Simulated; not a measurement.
# Cs2Cu2O6, r2SCAN: a self-consistent calculation at fixed positions

Program: an electronic-structure code (development build), plane waves with its own PAW datasets. The cell is a known structure type with other elements put in, at an estimated volume. It was generated, and needn't be a real material.

## Input

Lengths are in Å, energies in eV and positions fractional. Keys for the starting density, mixing and convergence are left out.

```yaml
crystal:
  lattice:
    - [4.11932189, 0.0, 0.0]
    - [0.0, 4.11932189, 0.0]
    - [0.0, 0.0, 8.23864379]
  atoms:
    - { symbol: Cs, position: [0.5, 0.5, 0.25] }
    - { symbol: Cs, position: [0.5, 0.5, 0.75] }
    - { symbol: Cu, position: [0.0, 0.0, 0.0], spin: 1.0 }
    - { symbol: Cu, position: [0.0, 0.0, 0.5], spin: 1.0 }
    - { symbol: O, position: [0.5, 0.0, 0.0] }
    - { symbol: O, position: [0.5, 0.0, 0.5] }
    - { symbol: O, position: [0.0, 0.5, 0.0] }
    - { symbol: O, position: [0.0, 0.5, 0.5] }
    - { symbol: O, position: [0.0, 0.0, 0.25] }
    - { symbol: O, position: [0.0, 0.0, 0.75] }
kpoints:
  mp_grid: { grid: [5, 5, 3], shift: [0.5, 0.5, 0.0] }
magnetization:
  spin_polarized: true
scf:
  occupations: { method: fermi_dirac }
hamiltonian:
  pseudopotentials: { kind: paw }
  xc: r2scan
basis:
  ecutwfc: 500
```

## Result

- Free energy: -28032.6958 eV per cell, -2803.2696 eV per atom (its zero depends on the PAW datasets)
- Energy extrapolated to zero smearing: -28032.6126 eV per cell
- Valence electrons: 92
- k-points at the start of the run: 38 (the crystal's symmetry wasn't imposed)
- Spin: collinear
- Total spin moment of the cell: about 7.2 μB

Electrons near each atom are the smooth valence density's integral over a sphere (radii in Å: Cs 1.40, Cu 1.40, O 0.95). The spheres may overlap, only waves up to 11 Å⁻¹ are summed, and the values aren't ionic charges. The spin moments are the program's own, from other spheres that don't overlap.

| Atom | Electrons | Spin moment, μB |
|---|---|---|
| Cs 1 | 6.76 | 0.11 |
| Cs 2 | 6.76 | 0.11 |
| Cu 3 | 18.74 | 0.69 |
| Cu 4 | 18.74 | 0.69 |
| O 5 | 5.43 | 0.88 |
| O 6 | 5.43 | 0.88 |
| O 7 | 5.44 | 0.88 |
| O 8 | 5.44 | 0.88 |
| O 9 | 5.44 | 0.88 |
| O 10 | 5.44 | 0.88 |

Long-wave Fourier components of the smooth valence density, as its integral over the cell times exp(-iG·r), in electrons:

| h k l | d, Å | Re | Im |
|---|---|---|---|
| 0 0 2 | 4.119 | 32.7 | 0.00 |
| 0 1 0 | 4.119 | 32.7 | 0.00 |
| 1 0 0 | 4.119 | 32.7 | 0.00 |
| 0 1 2 | 2.913 | 25.4 | 0.00 |
| 0 1 -2 | 2.913 | 25.4 | 0.00 |
| 1 0 2 | 2.913 | 25.4 | 0.00 |
| 1 0 -2 | 2.913 | 25.4 | 0.00 |
| 1 1 0 | 2.913 | 25.4 | 0.00 |
| 1 -1 0 | 2.913 | 25.4 | 0.00 |
| 1 1 2 | 2.378 | 0.70 | 0.00 |
| 1 1 -2 | 2.378 | 0.70 | 0.00 |
| 1 -1 2 | 2.378 | 0.70 | 0.00 |
| 1 -1 -2 | 2.378 | 0.70 | 0.00 |
| 0 0 4 | 2.060 | 43.1 | 0.00 |

This state isn't known to be the ground state.
